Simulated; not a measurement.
# Cr2S2O2, r2SCAN with spin-orbit coupling: a self-consistent calculation at fixed positions

Program: an electronic-structure code (development build), plane waves with its own PAW datasets. The cell is a known structure type with other elements put in, then strained and with its atoms displaced. It was generated, and needn't be a real material.

## Input

Lengths are in Å, energies in eV and positions fractional. Keys for the starting density, mixing and convergence are left out.

```yaml
crystal:
  lattice:
    - [3.488437, -0.090642, 0.016491]
    - [-0.090642, 3.524642, 0.118372]
    - [0.028789, 0.206644, 6.196814]
  atoms:
    - { symbol: Cr, position: [0.247809, 0.20068, 0.207225], spin: 3, spin_axis: [0.99965, -0.02597, 0.00473] }
    - { symbol: Cr, position: [0.753321, 0.729491, 0.81044], spin: 3, spin_axis: [0.99965, -0.02597, 0.00473] }
    - { symbol: S, position: [0.235111, 0.298082, 0.642933] }
    - { symbol: S, position: [0.67095, 0.764841, 0.367187] }
    - { symbol: O, position: [0.745717, 0.212457, 0.980855] }
    - { symbol: O, position: [0.243952, 0.764862, 0.994068] }
kpoints:
  mp_grid: { grid: [5, 5, 3], shift: [0.0, 0.5, 0.0] }
magnetization:
  noncollinear: true
  spin_orbit: true
scf:
  occupations: { method: fermi_dirac, width: 0.0372 }
hamiltonian:
  pseudopotentials: { kind: paw_fr }
  xc: r2scan
total_charge: 1
basis:
  ecutwfc: 500
```

## Result

- Free energy: -9721.5676 eV per cell, -1620.2613 eV per atom (its zero depends on the PAW datasets)
- Energy extrapolated to zero smearing: -9721.5596 eV per cell
- Valence electrons: 51
- k-points at the start of the run: 75
- Spin: spinor wavefunctions
- Total spin moment of the cell: about (3.5, -0.1, 0.0) μB

Electrons near each atom are the smooth valence density's integral over a sphere (radii in Å: Cr 1.40, S 1.32, O 0.95). The spheres may overlap, only waves up to 11 Å⁻¹ are summed, and the values aren't ionic charges. The spin moments are the program's own, under a smooth weight round each atom that overlaps its neighbours', so an atom can show some of a neighbour's spin and they needn't add up to the total.

| Atom | Electrons | Spin moment (x, y, z), μB |
|---|---|---|
| Cr 1 | 12.97 | 2.59, -0.07, 0.01 |
| Cr 2 | 13.20 | 2.39, -0.06, 0.01 |
| S 3 | 5.06 | -0.47, 0.01, 0.00 |
| S 4 | 5.12 | -0.39, 0.01, 0.00 |
| O 5 | 5.54 | -0.22, 0.01, 0.00 |
| O 6 | 5.55 | -0.20, 0.01, 0.00 |

Long-wave Fourier components of the smooth valence density, as its integral over the cell times exp(-iG·r), in electrons:

| h k l | d, Å | Re | Im |
|---|---|---|---|
| 0 0 1 | 6.186 | 12.7 | 0.63 |
| 0 1 0 | 3.515 | 2.72 | 0.65 |
| 1 0 0 | 3.485 | -0.83 | -0.40 |
| 0 1 1 | 3.148 | -10.9 | -3.67 |
| 0 0 2 | 3.093 | -6.90 | 3.13 |
| 1 0 1 | 3.052 | -13.4 | 2.24 |
| 1 0 -1 | 3.021 | 15.0 | -0.19 |
| 0 1 -1 | 2.972 | 14.8 | 5.50 |
| 1 -1 0 | 2.542 | 11.4 | -1.75 |
| 1 1 0 | 2.413 | -10.9 | -2.89 |
| 0 1 2 | 2.404 | -11.6 | 0.06 |
| 1 -1 -1 | 2.385 | -3.01 | -1.24 |
| 1 0 2 | 2.327 | -12.4 | 0.35 |
| 1 -1 1 | 2.319 | -4.85 | -1.99 |

This state isn't known to be the ground state.
